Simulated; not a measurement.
# Mn2K2P2, a composed functional: a self-consistent calculation at fixed positions

Program: an electronic-structure code (development build), plane waves with its own PAW datasets. The cell matches entry 9008331 of the Crystallography Open Database, at 1.034 times its volume per atom.

## Input

Lengths are in Å, energies in eV and positions fractional. Keys for the starting density, mixing and convergence are left out.

```yaml
crystal:
  lattice:
    - [4.322406, 0.0, 0.0]
    - [0.0, 4.322406, 0.0]
    - [0.0, 0.0, 7.753031]
  atoms:
    - { symbol: Mn, position: [0.0, 0.0, 0.0] }
    - { symbol: Mn, position: [0.5, 0.5, 0.0] }
    - { symbol: K, position: [0.5, 0.0, 0.644] }
    - { symbol: K, position: [0.0, 0.5, 0.356] }
    - { symbol: P, position: [0.5, 0.0, 0.188] }
    - { symbol: P, position: [0.0, 0.5, 0.812] }
kpoints:
  mp_grid: { grid: [3, 3, 1], shift: [0, 0, 0] }
magnetization:
  spin_polarized: false
scf:
  occupations: { method: gaussian, width: 0.2409 }
hamiltonian:
  pseudopotentials: { kind: paw }
  xc: { exchange: pbe, correlation: pbe, exx: { coeff: 0.396 } }
basis:
  ecutwfc: 420
```

## Result

The hybrid ran on the mesh above. Its free energy and density were then corrected to a 4×4×3 mesh, by adding the change that a PBE run showed between the two meshes.

- Free energy: -12382.8657 eV per cell, -2063.8109 eV per atom (its zero depends on the PAW datasets)
- Valence electrons: 58
- k-points at the start of the run: 3
- Spin: not polarised

Electrons near each atom are the smooth valence density's integral over a sphere (radii in Å: Mn 1.40, K 1.40, P 1.39). The spheres may overlap, only waves up to 11 Å⁻¹ are summed, and the values aren't ionic charges.

| Atom | Electrons |
|---|---|
| Mn 1 | 14.05 |
| Mn 2 | 14.05 |
| K 3 | 7.86 |
| K 4 | 7.86 |
| P 5 | 4.45 |
| P 6 | 4.45 |

Long-wave Fourier components of the smooth valence density, as its integral over the cell times exp(-iG·r), in electrons:

| h k l | d, Å | Re | Im |
|---|---|---|---|
| 0 0 1 | 7.753 | 21.6 | 0.00 |
| 0 0 2 | 3.877 | 16.5 | 0.00 |
| 0 1 1 | 3.775 | 0.00 | 4.35 |
| 0 1 -1 | 3.775 | 0.00 | -4.35 |
| 1 0 1 | 3.775 | 0.00 | -4.35 |
| 1 0 -1 | 3.775 | 0.00 | 4.35 |
| 1 1 0 | 3.056 | 6.64 | 0.00 |
| 1 -1 0 | 3.056 | 6.64 | 0.00 |
| 0 1 2 | 2.886 | 0.00 | -11.6 |
| 0 1 -2 | 2.886 | 0.00 | 11.6 |
| 1 0 2 | 2.886 | 0.00 | 11.6 |
| 1 0 -2 | 2.886 | 0.00 | -11.6 |
| 1 1 1 | 2.843 | 24.8 | 0.00 |
| 1 1 -1 | 2.843 | 24.8 | 0.00 |

This state isn't known to be the ground state.
